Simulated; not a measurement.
# Ca2B12, revPBE: a self-consistent calculation at fixed positions

Program: an electronic-structure code (development build), plane waves with its own PAW datasets. The cell is a slab in vacuum. It was generated, and needn't be a real material.

## Input

Lengths are in Å, energies in eV and positions fractional. Keys for the starting density, mixing and convergence are left out.

```yaml
crystal:
  lattice:
    - [4.183872, 0.0, 0.0]
    - [-0.001758, -4.184775, 0.0]
    - [0.0, 0.0, 24.62698019]
  atoms:
    - { symbol: Ca, position: [0.978095, 0.976322, 0.34514991] }
    - { symbol: Ca, position: [0.038645, 0.096729, 0.51287043] }
    - { symbol: B, position: [0.20334, 0.52634, 0.4236856] }
    - { symbol: B, position: [0.176592, 0.461813, 0.59205664] }
    - { symbol: B, position: [0.80586, 0.542187, 0.43137436] }
    - { symbol: B, position: [0.756245, 0.530138, 0.59060182] }
    - { symbol: B, position: [0.489195, 0.55418, 0.37533334] }
    - { symbol: B, position: [0.537296, 0.482477, 0.54708019] }
    - { symbol: B, position: [0.501549, 0.529437, 0.48079178] }
    - { symbol: B, position: [0.51638, 0.487019, 0.65485009] }
    - { symbol: B, position: [0.513883, 0.162289, 0.42613876] }
    - { symbol: B, position: [0.535071, 0.199895, 0.59953044] }
    - { symbol: B, position: [0.449874, 0.802806, 0.4353065] }
    - { symbol: B, position: [0.499597, 0.803777, 0.58669061] }
kpoints:
  mp_grid: { grid: [4, 4, 1], shift: [0.0, 0.0, 0.0] }
magnetization:
  spin_polarized: false
scf:
  occupations: { method: methfessel_paxton, width: 0.0429 }
  lower_state_search: "off"
hamiltonian:
  pseudopotentials: { kind: paw }
  xc: revpbe
efield:
  axis: 3
  dipole_correction: true
  amplitude: 0.165
basis:
  ecutwfc: 420
```

## Result

- Free energy: -5514.9663 eV per cell, -393.9262 eV per atom (its zero depends on the PAW datasets)
- Energy extrapolated to zero smearing: -5514.9657 eV per cell
- Valence electrons: 56
- k-points at the start of the run: 10
- Spin: not polarised

Electrons near each atom are the smooth valence density's integral over a sphere (radii in Å: Ca 1.40, B 1.15). The spheres may overlap, only waves up to 11 Å⁻¹ are summed, and the values aren't ionic charges.

| Atom | Electrons |
|---|---|
| Ca 1 | 8.34 |
| Ca 2 | 8.46 |
| B 3 | 3.58 |
| B 4 | 2.94 |
| B 5 | 3.23 |
| B 6 | 3.98 |
| B 7 | 2.95 |
| B 8 | 3.95 |
| B 9 | 3.44 |
| B 10 | 2.45 |
| B 11 | 3.07 |
| B 12 | 3.42 |
| B 13 | 3.91 |
| B 14 | 3.41 |

Long-wave Fourier components of the smooth valence density, as its integral over the cell times exp(-iG·r), in electrons:

| h k l | d, Å | Re | Im |
|---|---|---|---|
| 0 0 1 | 24.627 | -45.6 | -5.10 |
| 0 0 2 | 12.313 | 21.9 | 5.07 |
| 0 0 3 | 8.209 | -0.33 | 0.06 |
| 0 0 4 | 6.157 | -8.39 | -5.41 |
| 0 0 5 | 4.925 | 5.38 | 6.17 |
| 0 1 0 | 4.185 | -0.27 | -1.20 |
| 1 0 0 | 4.184 | -0.13 | -0.08 |
| 0 1 1 | 4.126 | 3.52 | -4.10 |
| 0 1 -1 | 4.126 | -1.49 | 7.74 |
| 1 0 1 | 4.125 | 0.64 | -5.34 |
| 1 0 -1 | 4.125 | 0.81 | 6.42 |
| 0 0 6 | 4.104 | 0.74 | -1.94 |
| 0 1 2 | 3.962 | -5.58 | 3.14 |
| 0 1 -2 | 3.962 | 1.46 | -9.35 |

This state isn't known to be the ground state.
